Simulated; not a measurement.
# Pd3Lu, BLYP: a self-consistent calculation at fixed positions

Program: an electronic-structure code (development build), plane waves with its own PAW datasets. The cell matches entry 1523778 of the Crystallography Open Database, at 1.038 times its volume per atom.

## Input

Lengths are in Å, energies in eV and positions fractional. Keys for the starting density, mixing and convergence are left out.

```yaml
crystal:
  lattice:
    - [4.08616735, 0.0, 0.0]
    - [0.0, 4.08616735, 0.0]
    - [0.0, 0.0, 4.08616735]
  atoms:
    - { symbol: Pd, position: [0.0, 0.5, 0.5] }
    - { symbol: Pd, position: [0.5, 0.0, 0.5] }
    - { symbol: Pd, position: [0.5, 0.5, 0.0] }
    - { symbol: Lu, position: [0.0, 0.0, 0.0] }
kpoints:
  mp_grid: { grid: [5, 5, 5], shift: [0.0, 0.0, 0.0] }
magnetization:
  spin_polarized: false
scf:
  occupations: { method: gaussian, width: 0.1005 }
  lower_state_search: "off"
hamiltonian:
  pseudopotentials: { kind: paw }
  xc: blyp
basis:
  ecutwfc: 420
```

## Result

- Free energy: -35722.2530 eV per cell, -8930.5632 eV per atom (its zero depends on the PAW datasets)
- Energy extrapolated to zero smearing: -35722.2444 eV per cell
- Valence electrons: 79
- k-points at the start of the run: 10
- Spin: not polarised

Electrons near each atom are the smooth valence density's integral over a sphere (radii in Å: Pd 1.40, Lu 1.40). The spheres may overlap, only waves up to 11 Å⁻¹ are summed, and the values aren't ionic charges.

| Atom | Electrons |
|---|---|
| Pd 1 | 17.37 |
| Pd 2 | 17.37 |
| Pd 3 | 17.37 |
| Lu 4 | 23.04 |

Long-wave Fourier components of the smooth valence density, as its integral over the cell times exp(-iG·r), in electrons:

| h k l | d, Å | Re | Im |
|---|---|---|---|
| 0 0 1 | 4.086 | 5.78 | 0.00 |
| 0 1 0 | 4.086 | 5.78 | 0.00 |
| 1 0 0 | 4.086 | 5.78 | 0.00 |
| 0 1 1 | 2.889 | 5.49 | 0.00 |
| 0 1 -1 | 2.889 | 5.49 | 0.00 |
| 1 0 1 | 2.889 | 5.49 | 0.00 |
| 1 0 -1 | 2.889 | 5.49 | 0.00 |
| 1 1 0 | 2.889 | 5.49 | 0.00 |
| 1 -1 0 | 2.889 | 5.49 | 0.00 |
| 1 1 1 | 2.359 | 42.3 | 0.00 |
| 1 1 -1 | 2.359 | 42.3 | 0.00 |
| 1 -1 1 | 2.359 | 42.3 | 0.00 |
| 1 -1 -1 | 2.359 | 42.3 | 0.00 |
| 0 0 2 | 2.043 | 35.7 | 0.00 |

This state isn't known to be the ground state.
